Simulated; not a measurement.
# CaSnB3O10P, r2SCAN: a self-consistent calculation at fixed positions

Program: an electronic-structure code (development build), plane waves with its own PAW datasets. The cell is a stack of two films. It was generated, and needn't be a real material.

## Input

Lengths are in Å, energies in eV and positions fractional. Keys for the starting density, mixing and convergence are left out.

```yaml
crystal:
  lattice:
    - [5.251368, -0.127898, 0.071531]
    - [-0.878502, -4.542723, 0.060712]
    - [0.117232, -0.143675, 8.738208]
  atoms:
    - { symbol: Ca, position: [0.08965, 0.501623, 0.350147] }
    - { symbol: Sn, position: [0.501879, 0.196785, 0.061617] }
    - { symbol: B, position: [0.414395, 0.16693, 0.481656] }
    - { symbol: B, position: [0.762715, 0.822186, 0.214663] }
    - { symbol: O, position: [0.361136, 0.247527, 0.317725] }
    - { symbol: O, position: [0.275166, 0.753105, 0.068717] }
    - { symbol: O, position: [0.413826, 0.875559, 0.502452] }
    - { symbol: O, position: [0.832456, 0.74693, 0.376176] }
    - { symbol: O, position: [0.720631, 0.633243, 0.063533] }
    - { symbol: O, position: [0.764317, 0.104821, 0.197188] }
    - { symbol: P, position: [0.879564, 0.88247, 0.826827] }
    - { symbol: B, position: [0.886861, 0.389595, 0.665996] }
    - { symbol: O, position: [0.019663, 0.131416, 0.739959] }
    - { symbol: O, position: [0.149418, 0.744364, 0.914301] }
    - { symbol: O, position: [0.743185, 0.627143, 0.738452] }
    - { symbol: O, position: [0.62174, 0.021815, 0.9107] }
kpoints:
  mp_grid: { grid: [4, 4, 2], shift: [0.0, 0.0, 0.0] }
magnetization:
  spin_polarized: false
scf:
  occupations: { method: fermi_dirac }
  lower_state_search: "off"
hamiltonian:
  pseudopotentials: { kind: paw }
  xc: r2scan
basis:
  ecutwfc: 500
```

## Result

- Free energy: -14764.4700 eV per cell, -922.7794 eV per atom (its zero depends on the PAW datasets)
- Energy extrapolated to zero smearing: -14764.4175 eV per cell
- Valence electrons: 98
- k-points at the start of the run: 20
- Spin: not polarised

Electrons near each atom are the smooth valence density's integral over a sphere (radii in Å: Ca 1.40, Sn 1.40, B 1.15, O 0.95, P 1.39). The spheres may overlap, only waves up to 11 Å⁻¹ are summed, and the values aren't ionic charges.

| Atom | Electrons |
|---|---|
| Ca 1 | 9.01 |
| Sn 2 | 13.00 |
| B 3 | 3.71 |
| B 4 | 4.44 |
| O 5 | 5.77 |
| O 6 | 5.55 |
| O 7 | 5.72 |
| O 8 | 5.77 |
| O 9 | 5.69 |
| O 10 | 6.01 |
| P 11 | 8.37 |
| B 12 | 2.77 |
| O 13 | 6.03 |
| O 14 | 5.64 |
| O 15 | 5.94 |
| O 16 | 5.97 |

Long-wave Fourier components of the smooth valence density, as its integral over the cell times exp(-iG·r), in electrons:

| h k l | d, Å | Re | Im |
|---|---|---|---|
| 0 0 1 | 8.732 | 14.2 | -11.0 |
| 1 0 0 | 5.178 | -4.71 | 8.17 |
| 0 1 0 | 4.561 | 8.05 | 5.26 |
| 1 0 1 | 4.518 | -13.7 | 14.0 |
| 1 0 -1 | 4.392 | -5.88 | -1.55 |
| 0 0 2 | 4.366 | 2.14 | 6.15 |
| 0 1 1 | 4.096 | 1.27 | 4.21 |
| 0 1 -1 | 3.991 | 12.0 | -4.20 |
| 1 -1 0 | 3.746 | -7.40 | -8.59 |
| 1 -1 -1 | 3.446 | -4.17 | -10.6 |
| 1 -1 1 | 3.439 | -7.92 | -2.21 |
| 1 0 2 | 3.392 | -12.5 | 1.35 |
| 1 0 -2 | 3.286 | -23.9 | -20.0 |
| 0 1 2 | 3.205 | -3.06 | 6.07 |

This state isn't known to be the ground state.
